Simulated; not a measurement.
# K3Sn2Cl2O5, r2SCAN: a self-consistent calculation at fixed positions

Program: an electronic-structure code (development build), plane waves with its own PAW datasets. The cell is a known structure type with other elements put in, at an estimated volume. It was generated, and needn't be a real material.

## Input

Lengths are in Å, energies in eV and positions fractional. Keys for the starting density, mixing and convergence are left out.

```yaml
crystal:
  lattice:
    - [0.0, 4.280498, 0.0]
    - [4.280498, 0.0, 0.0]
    - [2.140249, 2.140249, -12.595733]
  atoms:
    - { symbol: K, position: [0.5, 0.5, 0.0] }
    - { symbol: K, position: [0.3386, 0.3386, 0.3228] }
    - { symbol: K, position: [0.6614, 0.6614, 0.6772] }
    - { symbol: Sn, position: [0.0822, 0.0822, 0.8356] }
    - { symbol: Sn, position: [0.9178, 0.9178, 0.1644] }
    - { symbol: Cl, position: [0.2053, 0.2053, 0.5894] }
    - { symbol: Cl, position: [0.7947, 0.7947, 0.4106] }
    - { symbol: O, position: [0.594, 0.094, 0.812] }
    - { symbol: O, position: [0.094, 0.594, 0.812] }
    - { symbol: O, position: [0.406, 0.906, 0.188] }
    - { symbol: O, position: [0.906, 0.406, 0.188] }
    - { symbol: O, position: [0.0, 0.0, 0.0] }
kpoints:
  mp_grid: { grid: [4, 4, 2], shift: [0.5, 0.5, 0.5] }
magnetization:
  spin_polarized: false
scf:
  occupations: { method: fermi_dirac }
  lower_state_search: "off"
hamiltonian:
  pseudopotentials: { kind: paw }
  xc: r2scan
basis:
  ecutwfc: 500
```

## Result

- Free energy: -21720.3854 eV per cell, -1810.0321 eV per atom (its zero depends on the PAW datasets)
- Energy extrapolated to zero smearing: -21720.2650 eV per cell
- Valence electrons: 99
- k-points at the start of the run: 10
- Spin: not polarised

Electrons near each atom are the smooth valence density's integral over a sphere (radii in Å: K 1.40, Sn 1.40, Cl 1.28, O 0.95). The spheres may overlap, only waves up to 11 Å⁻¹ are summed, and the values aren't ionic charges.

| Atom | Electrons |
|---|---|
| K 1 | 7.82 |
| K 2 | 7.87 |
| K 3 | 7.87 |
| Sn 4 | 12.13 |
| Sn 5 | 12.13 |
| Cl 6 | 6.12 |
| Cl 7 | 6.12 |
| O 8 | 5.60 |
| O 9 | 5.60 |
| O 10 | 5.60 |
| O 11 | 5.60 |
| O 12 | 5.68 |

Long-wave Fourier components of the smooth valence density, as its integral over the cell times exp(-iG·r), in electrons:

| h k l | d, Å | Re | Im |
|---|---|---|---|
| 0 0 1 | 12.596 | 18.2 | 0.00 |
| 0 0 2 | 6.298 | -18.2 | 0.00 |
| 0 1 0 | 4.220 | 12.2 | 0.00 |
| 0 1 1 | 4.220 | 12.2 | 0.00 |
| 1 0 0 | 4.220 | 12.2 | 0.00 |
| 1 0 1 | 4.220 | 12.2 | 0.00 |
| 0 0 3 | 4.199 | -13.9 | 0.00 |
| 0 1 2 | 3.814 | 4.73 | 0.00 |
| 0 1 -1 | 3.814 | 4.73 | 0.00 |
| 1 0 2 | 3.814 | 4.73 | 0.00 |
| 1 0 -1 | 3.814 | 4.73 | 0.00 |
| 0 1 3 | 3.262 | -11.0 | 0.00 |
| 0 1 -2 | 3.262 | -11.0 | 0.00 |
| 1 0 3 | 3.262 | -11.0 | 0.00 |

This state isn't known to be the ground state.
